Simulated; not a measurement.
# F6Fe2, r2SCAN +U: a self-consistent calculation at fixed positions

Program: an electronic-structure code (development build), plane waves with its own PAW datasets. The cell is a known structure type with other elements put in, at an estimated volume. It was generated, and needn't be a real material.

## Input

Lengths are in Å, energies in eV and positions fractional. Keys for the starting density, mixing and convergence are left out.

```yaml
crystal:
  lattice:
    - [2.182273, -1.561204, -3.946861]
    - [0.0, 2.683212, -3.946861]
    - [3.036461, 1.561204, 3.946861]
  atoms:
    - { symbol: F, position: [0.917, 0.583, 0.75] }
    - { symbol: F, position: [0.25, 0.917, 0.75] }
    - { symbol: F, position: [0.583, 0.25, 0.75] }
    - { symbol: F, position: [0.083, 0.417, 0.25] }
    - { symbol: F, position: [0.75, 0.083, 0.25] }
    - { symbol: F, position: [0.417, 0.75, 0.25] }
    - { symbol: Fe, position: [0.0, 0.0, 0.0], spin: -4.0 }
    - { symbol: Fe, position: [0.5, 0.5, 0.5], spin: 4.0 }
kpoints:
  mp_grid: { grid: [5, 5, 4], shift: [0.5, 0.5, 0.0] }
magnetization:
  spin_polarized: true
scf:
  occupations: { method: fermi_dirac }
hamiltonian:
  pseudopotentials: { kind: paw }
  xc: r2scan
  hubbard:
    projectors: all-electron-ortho-atomic
    sites: [{ species: Fe, l: d, u: 3.12, j: 0.97 }]
basis:
  ecutwfc: 500
```

## Result

- Free energy: -13832.2734 eV per cell, -1729.0342 eV per atom (its zero depends on the PAW datasets)
- Energy extrapolated to zero smearing: -13832.2734 eV per cell
- Valence electrons: 74
- k-points at the start of the run: 51
- Spin: collinear
- Total spin moment of the cell: about 0.0 μB

Electrons near each atom are the smooth valence density's integral over a sphere (radii in Å: F 0.96, Fe 1.40). The spheres may overlap, only waves up to 11 Å⁻¹ are summed, and the values aren't ionic charges. The spin moments are the program's own, from other spheres that don't overlap.

| Atom | Electrons | Spin moment, μB |
|---|---|---|
| F 1 | 6.78 | 0.00 |
| F 2 | 6.78 | 0.00 |
| F 3 | 6.78 | 0.00 |
| F 4 | 6.78 | 0.00 |
| F 5 | 6.78 | 0.00 |
| F 6 | 6.78 | 0.00 |
| Fe 7 | 15.85 | -4.07 |
| Fe 8 | 15.85 | 4.07 |

Long-wave Fourier components of the smooth valence density, as its integral over the cell times exp(-iG·r), in electrons:

| h k l | d, Å | Re | Im |
|---|---|---|---|
| 0 1 -1 | 3.510 | 23.7 | 0.00 |
| 1 1 0 | 3.510 | 23.7 | 0.00 |
| 1 0 -1 | 3.510 | 23.7 | 0.00 |
| 1 0 1 | 2.590 | 20.3 | 0.00 |
| 0 1 1 | 2.590 | 20.3 | 0.00 |
| 1 1 -2 | 2.590 | 20.3 | 0.00 |
| 1 2 -1 | 2.386 | 5.06 | 0.00 |
| 1 -1 0 | 2.386 | 5.06 | 0.00 |
| 2 1 -1 | 2.386 | 5.06 | 0.00 |
| 0 0 2 | 2.216 | -8.42 | 0.00 |
| 2 1 0 | 2.101 | -22.0 | 0.00 |
| 1 2 0 | 2.101 | 22.0 | 0.00 |
| 1 -1 1 | 2.101 | 22.0 | 0.00 |
| 2 1 -2 | 2.101 | 22.0 | 0.00 |

This state isn't known to be the ground state.
